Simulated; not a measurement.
# MoRb2Br6, LDA: a self-consistent calculation at fixed positions

Program: an electronic-structure code (development build), plane waves with its own PAW datasets. The cell is a known structure type with other elements put in, at an estimated volume. It was generated, and needn't be a real material.

## Input

Lengths are in Å, energies in eV and positions fractional. Keys for the starting density, mixing and convergence are left out.

```yaml
crystal:
  lattice:
    - [0.0, 4.996557, 4.996557]
    - [4.996557, 0.0, 4.996557]
    - [4.996557, 4.996557, 0.0]
  atoms:
    - { symbol: Mo, position: [0.0, 0.0, 0.0] }
    - { symbol: Rb, position: [0.25, 0.25, 0.25] }
    - { symbol: Rb, position: [0.75, 0.75, 0.75] }
    - { symbol: Br, position: [0.75, 0.25, 0.25] }
    - { symbol: Br, position: [0.25, 0.75, 0.25] }
    - { symbol: Br, position: [0.25, 0.75, 0.75] }
    - { symbol: Br, position: [0.75, 0.25, 0.75] }
    - { symbol: Br, position: [0.25, 0.25, 0.75] }
    - { symbol: Br, position: [0.75, 0.75, 0.25] }
kpoints:
  mp_grid: { grid: [3, 3, 3], shift: [0.0, 0.0, 0.0] }
magnetization:
  spin_polarized: false
scf:
  occupations: { method: tetrahedron }
  lower_state_search: "off"
hamiltonian:
  pseudopotentials: { kind: paw }
  xc: lda
basis:
  ecutwfc: 420
```

## Result

- Free energy: -27357.2913 eV per cell, -3039.6990 eV per atom (its zero depends on the PAW datasets)
- Valence electrons: 74
- k-points at the start of the run: 4
- Spin: not polarised

Electrons near each atom are the smooth valence density's integral over a sphere (radii in Å: Mo 1.40, Rb 1.40, Br 1.40). The spheres may overlap, only waves up to 11 Å⁻¹ are summed, and the values aren't ionic charges.

| Atom | Electrons |
|---|---|
| Mo 1 | 12.64 |
| Rb 2 | 7.45 |
| Rb 3 | 7.45 |
| Br 4 | 6.12 |
| Br 5 | 6.12 |
| Br 6 | 6.12 |
| Br 7 | 6.12 |
| Br 8 | 6.12 |
| Br 9 | 6.12 |

Long-wave Fourier components of the smooth valence density, as its integral over the cell times exp(-iG·r), in electrons:

| h k l | d, Å | Re | Im |
|---|---|---|---|
| 0 0 1 | 5.769 | 11.6 | 0.00 |
| 0 1 0 | 5.769 | 11.6 | 0.00 |
| 1 0 0 | 5.769 | 11.6 | 0.00 |
| 1 1 1 | 5.769 | 11.6 | 0.00 |
| 0 1 1 | 4.997 | 8.12 | 0.00 |
| 1 0 1 | 4.997 | 8.12 | 0.00 |
| 1 1 0 | 4.997 | 8.12 | 0.00 |
| 1 2 1 | 3.533 | 11.3 | 0.00 |
| 2 1 1 | 3.533 | 11.3 | 0.00 |
| 0 1 -1 | 3.533 | 11.3 | 0.00 |
| 1 0 -1 | 3.533 | 11.3 | 0.00 |
| 1 1 2 | 3.533 | 11.3 | 0.00 |
| 1 -1 0 | 3.533 | 11.3 | 0.00 |
| 0 1 2 | 3.013 | 7.66 | 0.00 |

This state isn't known to be the ground state.
